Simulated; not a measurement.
# TeK2Cl6, LDA with spin-orbit coupling: a self-consistent calculation at fixed positions

Program: an electronic-structure code (development build), plane waves with its own PAW datasets. The cell matches entry 1010188 of the Crystallography Open Database, at 1.008 times its volume per atom.

## Input

Lengths are in Å, energies in eV and positions fractional. Keys for the starting density, mixing and convergence are left out.

```yaml
crystal:
  lattice:
    - [0.0, 7.189986, 0.0]
    - [7.189986, 0.0, 0.0]
    - [3.594993, 3.594993, -5.084132]
  atoms:
    - { symbol: Te, position: [0.0, 0.0, 0.0] }
    - { symbol: K, position: [0.25, 0.75, 0.5] }
    - { symbol: K, position: [0.75, 0.25, 0.5] }
    - { symbol: Cl, position: [0.25, 0.25, 0.5] }
    - { symbol: Cl, position: [0.75, 0.75, 0.5] }
    - { symbol: Cl, position: [0.251, 0.251, 0.0] }
    - { symbol: Cl, position: [0.251, 0.749, 0.0] }
    - { symbol: Cl, position: [0.749, 0.749, 0.0] }
    - { symbol: Cl, position: [0.749, 0.251, 0.0] }
kpoints:
  mp_grid: { grid: [3, 3, 4], shift: [0.5, 0.5, 0.5] }
magnetization:
  noncollinear: true
  spin_orbit: true
scf:
  occupations: { method: fermi_dirac }
hamiltonian:
  pseudopotentials: { kind: paw_fr }
  xc: lda
basis:
  ecutwfc: 420
```

## Result

- Free energy: -16097.6685 eV per cell, -1788.6298 eV per atom (its zero depends on the PAW datasets)
- Energy extrapolated to zero smearing: -16097.6685 eV per cell
- Valence electrons: 76
- k-points at the start of the run: 12
- Spin: spinor wavefunctions, with every site's spin moment under 0.01 μB

Electrons near each atom are the smooth valence density's integral over a sphere (radii in Å: Te 1.40, K 1.40, Cl 1.28). The spheres may overlap, only waves up to 11 Å⁻¹ are summed, and the values aren't ionic charges.

| Atom | Electrons |
|---|---|
| Te 1 | 13.89 |
| K 2 | 7.77 |
| K 3 | 7.77 |
| Cl 4 | 6.14 |
| Cl 5 | 6.14 |
| Cl 6 | 6.14 |
| Cl 7 | 6.14 |
| Cl 8 | 6.14 |
| Cl 9 | 6.14 |

Long-wave Fourier components of the smooth valence density, as its integral over the cell times exp(-iG·r), in electrons:

| h k l | d, Å | Re | Im |
|---|---|---|---|
| 0 1 0 | 5.871 | 13.2 | 0.00 |
| 1 0 0 | 5.871 | 13.2 | 0.00 |
| 0 1 1 | 5.871 | 13.2 | 0.00 |
| 1 0 1 | 5.871 | 13.2 | 0.00 |
| 0 0 1 | 5.084 | 9.78 | 0.00 |
| 1 1 1 | 5.084 | 9.78 | 0.00 |
| 1 -1 0 | 5.084 | 9.78 | 0.00 |
| 1 1 0 | 3.595 | 13.3 | 0.00 |
| 1 -1 1 | 3.595 | 13.3 | 0.00 |
| 1 -1 -1 | 3.595 | 13.3 | 0.00 |
| 1 1 2 | 3.595 | 13.3 | 0.00 |
| 0 2 1 | 3.595 | 13.3 | 0.00 |
| 2 0 1 | 3.595 | 13.3 | 0.00 |
| 0 1 -1 | 3.066 | 9.29 | 0.00 |

This state isn't known to be the ground state.
